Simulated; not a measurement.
# P2Br4, a composed functional: a self-consistent calculation at fixed positions

Program: an electronic-structure code (development build), plane waves with its own PAW datasets. The cell is a known structure type with other elements put in, then strained and with its atoms displaced. It was generated, and needn't be a real material.

## Input

Lengths are in Å, energies in eV and positions fractional. Keys for the starting density, mixing and convergence are left out.

```yaml
crystal:
  lattice:
    - [4.066996, -0.003716, 0.003443]
    - [0.912353, 6.349418, -0.001947]
    - [1.867495, 0.813435, 6.403026]
  atoms:
    - { symbol: P, position: [0.643939, 0.143016, 0.975307] }
    - { symbol: P, position: [0.409582, 0.872671, 0.056114] }
    - { symbol: Br, position: [0.427137, 0.227626, 0.64194] }
    - { symbol: Br, position: [0.569939, 0.752402, 0.356569] }
    - { symbol: Br, position: [0.189146, 0.315765, 0.182471] }
    - { symbol: Br, position: [0.812794, 0.663132, 0.798931] }
kpoints:
  mp_grid: { grid: [5, 3, 3], shift: [0.0, 0.0, 0.0] }
magnetization:
  spin_polarized: false
scf:
  occupations: { method: fermi_dirac, width: 0.1159 }
  lower_state_search: "off"
hamiltonian:
  pseudopotentials: { kind: paw }
  xc: { exchange: r2scan, correlation: pbe }
basis:
  ecutwfc: 500
```

## Result

- Free energy: -12688.8640 eV per cell, -2114.8107 eV per atom (its zero depends on the PAW datasets)
- Energy extrapolated to zero smearing: -12688.8636 eV per cell
- Valence electrons: 38
- k-points at the start of the run: 23
- Spin: not polarised

Electrons near each atom are the smooth valence density's integral over a sphere (radii in Å: P 1.39, Br 1.40). The spheres may overlap, only waves up to 11 Å⁻¹ are summed, and the values aren't ionic charges.

| Atom | Electrons |
|---|---|
| P 1 | 4.61 |
| P 2 | 4.67 |
| Br 3 | 5.99 |
| Br 4 | 6.09 |
| Br 5 | 6.12 |
| Br 6 | 6.03 |

Long-wave Fourier components of the smooth valence density, as its integral over the cell times exp(-iG·r), in electrons:

| h k l | d, Å | Re | Im |
|---|---|---|---|
| 0 0 1 | 6.402 | 4.35 | -0.41 |
| 0 1 0 | 6.300 | 0.72 | -0.52 |
| 0 1 1 | 4.803 | 2.64 | -1.49 |
| 0 1 -1 | 4.232 | 0.93 | -0.17 |
| 1 0 0 | 3.885 | -7.89 | 0.48 |
| 1 0 1 | 3.791 | -2.67 | 0.91 |
| 1 1 1 | 3.532 | -5.55 | -0.21 |
| 1 1 0 | 3.469 | -10.4 | -0.67 |
| 0 0 2 | 3.201 | -2.79 | -1.22 |
| 1 -1 0 | 3.166 | 2.65 | -0.02 |
| 0 2 0 | 3.150 | -9.95 | -1.16 |
| 1 -1 1 | 3.024 | 5.18 | 0.40 |
| 0 1 2 | 3.011 | -3.92 | -1.59 |
| 1 0 -1 | 2.992 | 5.22 | -0.28 |

This state isn't known to be the ground state.
